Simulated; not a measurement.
# KPr2F7, a composed functional: a self-consistent calculation at fixed positions

Program: an electronic-structure code (development build), plane waves with its own PAW datasets. The cell is a known structure type with other elements put in, at an estimated volume. It was generated, and needn't be a real material.

## Input

Lengths are in Å, energies in eV and positions fractional. Keys for the starting density, mixing and convergence are left out.

```yaml
crystal:
  lattice:
    - [6.714166, 0.0, 0.0]
    - [0.0, 4.337261, 0.0]
    - [-2.895134, 0.0, 5.951715]
  atoms:
    - { symbol: K, position: [0.5, 0.5, 0.0] }
    - { symbol: Pr, position: [0.1922, 0.0, 0.3088] }
    - { symbol: Pr, position: [0.8078, 0.0, 0.6912] }
    - { symbol: F, position: [0.543, 0.0, 0.329] }
    - { symbol: F, position: [0.457, 0.0, 0.671] }
    - { symbol: F, position: [0.1674, 0.0, 0.9546] }
    - { symbol: F, position: [0.8326, 0.0, 0.0454] }
    - { symbol: F, position: [0.2112, 0.5, 0.2932] }
    - { symbol: F, position: [0.7888, 0.5, 0.7068] }
    - { symbol: F, position: [0.0, 0.8928, 0.5] }
kpoints:
  mp_grid: { grid: [3, 4, 3], shift: [0.0, 0.0, 0.5] }
magnetization:
  spin_polarized: false
scf:
  occupations: { method: fermi_dirac, width: 0.054 }
  lower_state_search: "off"
hamiltonian:
  pseudopotentials: { kind: paw }
  xc: { exchange: { pbe: 0.22, slater: 0.78 }, correlation: pbe }
basis:
  ecutwfc: 420
```

## Result

- Free energy: -20511.7633 eV per cell, -2051.1763 eV per atom (its zero depends on the PAW datasets)
- Energy extrapolated to zero smearing: -20511.5227 eV per cell
- Valence electrons: 84
- k-points at the start of the run: 15
- Spin: not polarised

Electrons near each atom are the smooth valence density's integral over a sphere (radii in Å: K 1.40, Pr 1.40, F 0.96). The spheres may overlap, only waves up to 11 Å⁻¹ are summed, and the values aren't ionic charges.

| Atom | Electrons |
|---|---|
| K 1 | 7.77 |
| Pr 2 | 10.69 |
| Pr 3 | 10.69 |
| F 4 | 6.70 |
| F 5 | 6.70 |
| F 6 | 6.70 |
| F 7 | 6.70 |
| F 8 | 6.73 |
| F 9 | 6.73 |
| F 10 | 6.72 |

Long-wave Fourier components of the smooth valence density, as its integral over the cell times exp(-iG·r), in electrons:

| h k l | d, Å | Re | Im |
|---|---|---|---|
| 1 0 0 | 6.038 | 3.35 | 0.00 |
| 0 0 1 | 5.952 | -3.60 | 0.00 |
| 1 0 -1 | 5.651 | 18.2 | 0.00 |
| 0 1 0 | 4.337 | 27.9 | 3.99 |
| 1 0 1 | 3.535 | -20.5 | 0.00 |
| 1 1 0 | 3.523 | 6.84 | 3.73 |
| 1 -1 0 | 3.523 | 6.84 | -3.73 |
| 0 1 1 | 3.505 | -6.38 | -3.72 |
| 0 1 -1 | 3.505 | -6.38 | -3.72 |
| 1 1 -1 | 3.441 | 6.15 | -3.72 |
| 1 -1 -1 | 3.441 | 6.15 | 3.72 |
| 2 0 -1 | 3.347 | 11.3 | 0.00 |
| 1 0 -2 | 3.303 | -11.2 | 0.00 |
| 2 0 0 | 3.019 | -3.82 | 0.00 |

This state isn't known to be the ground state.
